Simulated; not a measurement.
# BeCl4, r2SCAN: a self-consistent calculation at fixed positions

Program: an electronic-structure code (development build), plane waves with its own PAW datasets. The system is an isolated atom, molecule or cluster in a periodic box.

## Input

Lengths are in Å, energies in eV and positions fractional. Keys for the starting density, mixing and convergence are left out.

```yaml
crystal:
  lattice:
    - [14.29518, 0.0, 0.0]
    - [0.0, 14.29518, 0.0]
    - [0.0, 0.0, 14.29518]
  atoms:
    - { symbol: Be, position: [0.5, 0.5, 0.5] }
    - { symbol: Cl, position: [0.582462908, 0.582462908, 0.582462908] }
    - { symbol: Cl, position: [0.582462908, 0.417537092, 0.417537092] }
    - { symbol: Cl, position: [0.417537092, 0.582462908, 0.417537092] }
    - { symbol: Cl, position: [0.417537092, 0.417537092, 0.582462908] }
kpoints:
  mp_grid: { grid: [1, 1, 1], shift: [0.0, 0.0, 0.0] }
magnetization:
  spin_polarized: false
scf:
  occupations: { method: gaussian, width: 0.0175 }
  lower_state_search: "off"
hamiltonian:
  pseudopotentials: { kind: paw }
  xc: r2scan
basis:
  ecutwfc: 500
```

## Result

- Free energy: -4429.4342 eV per cell, -885.8868 eV per atom (its zero depends on the PAW datasets)
- Energy extrapolated to zero smearing: -4429.4207 eV per cell
- Valence electrons: 30
- k-points at the start of the run: 1
- Spin: not polarised

Electrons near each atom are the smooth valence density's integral over a sphere (radii in Å: Be 1.31, Cl 1.28). The spheres may overlap, only waves up to 11 Å⁻¹ are summed, and the values aren't ionic charges.

| Atom | Electrons |
|---|---|
| Be 1 | 2.48 |
| Cl 2 | 6.07 |
| Cl 3 | 6.07 |
| Cl 4 | 6.07 |
| Cl 5 | 6.07 |

Long-wave Fourier components of the smooth valence density, as its integral over the cell times exp(-iG·r), in electrons:

| h k l | d, Å | Re | Im |
|---|---|---|---|
| 0 0 1 | 14.295 | -25.4 | 0.00 |
| 0 1 0 | 14.295 | -25.4 | 0.00 |
| 1 0 0 | 14.295 | -25.4 | 0.00 |
| 0 1 1 | 10.108 | 21.6 | 0.00 |
| 0 1 -1 | 10.108 | 21.6 | 0.00 |
| 1 0 1 | 10.108 | 21.6 | 0.00 |
| 1 0 -1 | 10.108 | 21.6 | 0.00 |
| 1 1 0 | 10.108 | 21.6 | 0.00 |
| 1 -1 0 | 10.108 | 21.6 | 0.00 |
| 1 1 1 | 8.253 | -18.3 | -3.09 |
| 1 1 -1 | 8.253 | -18.3 | 3.09 |
| 1 -1 1 | 8.253 | -18.3 | 3.09 |
| 1 -1 -1 | 8.253 | -18.3 | -3.09 |
| 0 0 2 | 7.148 | 14.1 | 0.00 |

This state isn't known to be the ground state.
